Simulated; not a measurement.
# CsZnCl3, r2SCAN: a self-consistent calculation at fixed positions

Program: an electronic-structure code (development build), plane waves with its own PAW datasets. The cell is a known structure type with other elements put in, then strained and with its atoms displaced. It was generated, and needn't be a real material.

## Input

Lengths are in Å, energies in eV and positions fractional. Keys for the starting density, mixing and convergence are left out.

```yaml
crystal:
  lattice:
    - [5.246079, -0.054629, 0.004287]
    - [-0.054629, 5.302257, -0.015958]
    - [0.004287, -0.015958, 5.181178]
  atoms:
    - { symbol: Cs, position: [0.999943, 0.025472, 0.987922] }
    - { symbol: Zn, position: [0.494267, 0.508608, 0.503702] }
    - { symbol: Cl, position: [0.984652, 0.506058, 0.498976] }
    - { symbol: Cl, position: [0.494119, 0.013979, 0.51807] }
    - { symbol: Cl, position: [0.487445, 0.522059, 0.005445] }
kpoints:
  mp_grid: { grid: [4, 4, 4], shift: [0.0, 0.0, 0.0] }
magnetization:
  spin_polarized: false
scf:
  occupations: { method: fermi_dirac }
  lower_state_search: "off"
hamiltonian:
  pseudopotentials: { kind: paw }
  xc: r2scan
basis:
  ecutwfc: 500
```

## Result

- Free energy: -12270.5095 eV per cell, -2454.1019 eV per atom (its zero depends on the PAW datasets)
- Energy extrapolated to zero smearing: -12270.5095 eV per cell
- Valence electrons: 42
- k-points at the start of the run: 36
- Spin: not polarised

Electrons near each atom are the smooth valence density's integral over a sphere (radii in Å: Cs 1.40, Zn 1.40, Cl 1.28). The spheres may overlap, only waves up to 11 Å⁻¹ are summed, and the values aren't ionic charges.

| Atom | Electrons |
|---|---|
| Cs 1 | 6.66 |
| Zn 2 | 10.71 |
| Cl 3 | 6.20 |
| Cl 4 | 6.19 |
| Cl 5 | 6.20 |

Long-wave Fourier components of the smooth valence density, as its integral over the cell times exp(-iG·r), in electrons:

| h k l | d, Å | Re | Im |
|---|---|---|---|
| 0 1 0 | 5.301 | -9.89 | 0.09 |
| 1 0 0 | 5.245 | -9.86 | -0.47 |
| 0 0 1 | 5.181 | -9.84 | 1.10 |
| 1 -1 0 | 3.768 | 8.76 | 1.30 |
| 0 1 -1 | 3.717 | 8.72 | -1.12 |
| 0 1 1 | 3.694 | 8.91 | 0.48 |
| 1 1 0 | 3.691 | 8.74 | -1.14 |
| 1 0 1 | 3.689 | 8.80 | -0.58 |
| 1 0 -1 | 3.683 | 8.76 | -0.03 |
| 1 -1 1 | 3.055 | 5.37 | 1.38 |
| 1 -1 -1 | 3.039 | 5.24 | 1.53 |
| 1 1 -1 | 3.010 | 5.17 | -0.42 |
| 1 1 1 | 3.002 | 5.14 | -0.58 |
| 0 2 0 | 2.651 | 18.3 | -3.03 |

This state isn't known to be the ground state.
